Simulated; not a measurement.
# O5PLiHo2Ni, PBE: a self-consistent calculation at fixed positions

Program: an electronic-structure code (development build), plane waves with its own PAW datasets. The cell is a crystal's, with a point defect. It was generated, and needn't be a real material.

## Input

Lengths are in Å, energies in eV and positions fractional. Keys for the starting density, mixing and convergence are left out.

```yaml
crystal:
  lattice:
    - [0.026163, 3.84526, 3.947126]
    - [3.827436, 0.098766, 3.874523]
    - [4.002031, 3.947252, -0.075829]
  atoms:
    - { symbol: O, position: [0.761805, 0.222695, 0.240259] }
    - { symbol: O, position: [0.21181, 0.74874, 0.314607] }
    - { symbol: P, position: [0.227175, 0.790183, 0.71352] }
    - { symbol: O, position: [0.803246, 0.212605, 0.712175] }
    - { symbol: O, position: [0.271261, 0.218906, 0.741047] }
    - { symbol: O, position: [0.762105, 0.800758, 0.256784] }
    - { symbol: Li, position: [0.965588, 0.052124, 0.998747] }
    - { symbol: Ho, position: [0.27618, 0.228206, 0.255689] }
    - { symbol: Ho, position: [0.771356, 0.770103, 0.72508] }
    - { symbol: Ni, position: [0.505557, 0.488331, 0.50884] }
kpoints:
  mp_grid: { grid: [4, 4, 4], shift: [0.5, 0.0, 0.0] }
magnetization:
  spin_polarized: false
scf:
  occupations: { method: fermi_dirac }
  lower_state_search: "off"
hamiltonian:
  pseudopotentials: { kind: paw }
  xc: pbe
basis:
  ecutwfc: 420
```

## Result

- Free energy: -32271.7671 eV per cell, -3227.1767 eV per atom (its zero depends on the PAW datasets)
- Energy extrapolated to zero smearing: -32271.1088 eV per cell
- Valence electrons: 98
- k-points at the start of the run: 32
- Spin: not polarised

Electrons near each atom are the smooth valence density's integral over a sphere (radii in Å: O 0.95, P 1.39, Li 1.40, Ho 1.40, Ni 1.38). The spheres may overlap, only waves up to 11 Å⁻¹ are summed, and the values aren't ionic charges.

| Atom | Electrons |
|---|---|
| O 1 | 5.57 |
| O 2 | 5.55 |
| P 3 | 5.03 |
| O 4 | 5.59 |
| O 5 | 5.54 |
| O 6 | 5.50 |
| Li 7 | 5.60 |
| Ho 8 | 18.85 |
| Ho 9 | 18.89 |
| Ni 10 | 18.47 |

Long-wave Fourier components of the smooth valence density, as its integral over the cell times exp(-iG·r), in electrons:

| h k l | d, Å | Re | Im |
|---|---|---|---|
| 0 0 1 | 4.637 | -20.9 | -1.26 |
| 1 1 1 | 4.521 | -12.1 | -2.51 |
| 1 0 0 | 4.475 | -10.2 | 3.22 |
| 0 1 0 | 4.367 | -3.28 | -4.12 |
| 1 1 0 | 3.947 | -5.83 | 7.44 |
| 0 1 1 | 3.896 | -3.11 | -3.89 |
| 1 0 1 | 3.843 | -6.27 | 3.19 |
| 1 0 -1 | 2.826 | 33.0 | -2.73 |
| 1 1 2 | 2.809 | 35.4 | -3.86 |
| 2 1 1 | 2.754 | 28.9 | -3.04 |
| 0 1 -1 | 2.752 | 28.5 | -1.61 |
| 1 2 1 | 2.721 | 34.9 | -0.84 |
| 1 -1 0 | 2.668 | 33.5 | -2.74 |
| 0 1 2 | 2.409 | -17.4 | 3.23 |

This state isn't known to be the ground state.
